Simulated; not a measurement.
# Ru4La2F6CdTi, r2SCAN +U: a self-consistent calculation at fixed positions

Program: an electronic-structure code (development build), plane waves with its own PAW datasets. The cell is a stack of two films. It was generated, and needn't be a real material.

## Input

Lengths are in Å, energies in eV and positions fractional. Keys for the starting density, mixing and convergence are left out.

```yaml
crystal:
  lattice:
    - [5.516771, 0.065809, 0.031612]
    - [-2.817416, -5.041444, -0.027109]
    - [0.05688, 0.022674, 9.778998]
  atoms:
    - { symbol: Ru, position: [0.149676, 0.757269, 0.070548] }
    - { symbol: Ru, position: [0.663196, 0.77683, 0.071691] }
    - { symbol: Ru, position: [0.664644, 0.2645, 0.078215] }
    - { symbol: Ru, position: [0.513649, 0.918668, 0.295434] }
    - { symbol: La, position: [0.153263, 0.242378, 0.247351] }
    - { symbol: La, position: [0.857443, 0.602667, 0.348016] }
    - { symbol: F, position: [0.602052, 0.910611, 0.555494] }
    - { symbol: F, position: [0.198163, 0.953186, 0.67021] }
    - { symbol: F, position: [0.819253, 0.122974, 0.860437] }
    - { symbol: F, position: [0.807223, 0.522284, 0.591144] }
    - { symbol: F, position: [0.945109, 0.764367, 0.921449] }
    - { symbol: F, position: [0.305369, 0.646412, 0.744756] }
    - { symbol: Cd, position: [0.226707, 0.704554, 0.565151] }
    - { symbol: Ti, position: [0.523564, 0.357274, 0.808385] }
kpoints:
  mp_grid: { grid: [4, 4, 2], shift: [0.5, 0.5, 0.5] }
magnetization:
  spin_polarized: false
scf:
  occupations: { method: fermi_dirac }
  lower_state_search: "off"
hamiltonian:
  pseudopotentials: { kind: paw }
  xc: r2scan
  hubbard: { projectors: atomic, sites: [{ species: Ti, l: d, u_eff: 4.75 }] }
basis:
  ecutwfc: 500
```

## Result

- Free energy: -51712.4719 eV per cell, -3693.7480 eV per atom (its zero depends on the PAW datasets)
- Energy extrapolated to zero smearing: -51712.2848 eV per cell
- Valence electrons: 160
- k-points at the start of the run: 16
- Spin: not polarised

Electrons near each atom are the smooth valence density's integral over a sphere (radii in Å: Ru 1.40, La 1.40, F 0.96, Cd 1.40, Ti 1.40). The spheres may overlap, only waves up to 11 Å⁻¹ are summed, and the values aren't ionic charges.

| Atom | Electrons |
|---|---|
| Ru 1 | 15.21 |
| Ru 2 | 14.93 |
| Ru 3 | 14.90 |
| Ru 4 | 15.01 |
| La 5 | 8.24 |
| La 6 | 8.31 |
| F 7 | 6.78 |
| F 8 | 6.83 |
| F 9 | 6.61 |
| F 10 | 6.75 |
| F 11 | 6.78 |
| F 12 | 6.78 |
| Cd 13 | 20.07 |
| Ti 14 | 10.07 |

Eigenvalues of the Hubbard occupation matrices (for one spin):

- Ti 14 3d: 0.03 0.05 0.09 0.11 0.94

Long-wave Fourier components of the smooth valence density, as its integral over the cell times exp(-iG·r), in electrons:

| h k l | d, Å | Re | Im |
|---|---|---|---|
| 0 0 1 | 9.778 | 12.2 | -7.01 |
| 0 1 0 | 5.007 | 3.67 | 38.8 |
| 0 0 2 | 4.889 | 6.98 | -28.3 |
| 1 -1 0 | 4.880 | -34.4 | -9.86 |
| 1 0 0 | 4.784 | -11.3 | 3.00 |
| 0 1 -1 | 4.465 | 4.28 | -1.76 |
| 0 1 1 | 4.449 | 4.35 | -22.5 |
| 1 -1 1 | 4.388 | 21.9 | -5.58 |
| 1 -1 -1 | 4.345 | 7.29 | -9.87 |
| 1 0 1 | 4.310 | 11.6 | 26.1 |
| 1 0 -1 | 4.284 | -11.7 | 17.2 |
| 0 1 -2 | 3.506 | -23.9 | 19.9 |
| 0 1 2 | 3.491 | 16.0 | 24.2 |
| 1 -1 2 | 3.475 | -16.9 | 10.9 |

This state isn't known to be the ground state.
